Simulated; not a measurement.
# Y3Ag3Mg3, LDA: a self-consistent calculation at fixed positions

Program: an electronic-structure code (development build), plane waves with its own PAW datasets. The cell is a known structure type with other elements put in, at an estimated volume, with no exact symmetry. It was generated, and needn't be a real material.

## Input

Lengths are in Å, energies in eV and positions fractional. Keys for the starting density, mixing and convergence are left out.

```yaml
crystal:
  lattice:
    - [3.9415261, 6.80009699, -0.04851643]
    - [-3.87289838, 6.76047437, -0.01585372]
    - [-0.01764243, -0.02007373, 4.23595437]
  atoms:
    - { symbol: "Y", position: [0.586184, 0.413738, 0.543906] }
    - { symbol: "Y", position: [0.428704, 0.991206, 0.463118] }
    - { symbol: "Y", position: [0.985991, 0.57902, 0.466892] }
    - { symbol: Ag, position: [0.331873, 0.321261, 0.87798] }
    - { symbol: Ag, position: [0.688631, 0.667214, 0.029052] }
    - { symbol: Ag, position: [0.01657, 0.99792, 0.470489] }
    - { symbol: Mg, position: [0.214285, 0.770659, 0.977137] }
    - { symbol: Mg, position: [0.759152, 0.014206, 0.050452] }
    - { symbol: Mg, position: [0.029729, 0.226583, 0.004717] }
kpoints:
  mp_grid: { grid: [3, 3, 4], shift: [0.0, 0.0, 0.5] }
magnetization:
  spin_polarized: false
scf:
  occupations: { method: fermi_dirac, width: 0.0193 }
  lower_state_search: "off"
hamiltonian:
  pseudopotentials: { kind: paw }
  xc: lda
basis:
  ecutwfc: 420
```

## Result

- Free energy: -39317.3183 eV per cell, -4368.5909 eV per atom (its zero depends on the PAW datasets)
- Energy extrapolated to zero smearing: -39317.3139 eV per cell
- Valence electrons: 120
- k-points at the start of the run: 18
- Spin: not polarised

Electrons near each atom are the smooth valence density's integral over a sphere (radii in Å: Y 1.40, Ag 1.40, Mg 1.40). The spheres may overlap, only waves up to 11 Å⁻¹ are summed, and the values aren't ionic charges.

| Atom | Electrons |
|---|---|
| Y 1 | 8.74 |
| Y 2 | 8.78 |
| Y 3 | 8.79 |
| Ag 4 | 18.16 |
| Ag 5 | 18.15 |
| Ag 6 | 18.19 |
| Mg 7 | 8.95 |
| Mg 8 | 8.97 |
| Mg 9 | 8.99 |

Long-wave Fourier components of the smooth valence density, as its integral over the cell times exp(-iG·r), in electrons:

| h k l | d, Å | Re | Im |
|---|---|---|---|
| 1 0 0 | 6.800 | 6.74 | -0.75 |
| 1 1 0 | 6.780 | -0.63 | -1.00 |
| 0 1 0 | 6.741 | 6.06 | -1.02 |
| 0 0 1 | 4.236 | 14.0 | 2.23 |
| 2 1 0 | 3.930 | 28.3 | -8.15 |
| 1 -1 0 | 3.907 | 30.4 | -4.29 |
| 1 2 0 | 3.896 | 30.9 | 1.52 |
| 1 0 -1 | 3.615 | -22.8 | 11.1 |
| 1 1 -1 | 3.608 | -6.54 | 1.18 |
| 0 1 1 | 3.590 | -0.25 | -7.79 |
| 0 1 -1 | 3.583 | -22.6 | 11.5 |
| 1 1 1 | 3.577 | -23.5 | -2.34 |
| 1 0 1 | 3.576 | 2.83 | -5.08 |
| 2 0 0 | 3.400 | 1.55 | -5.34 |

This state isn't known to be the ground state.
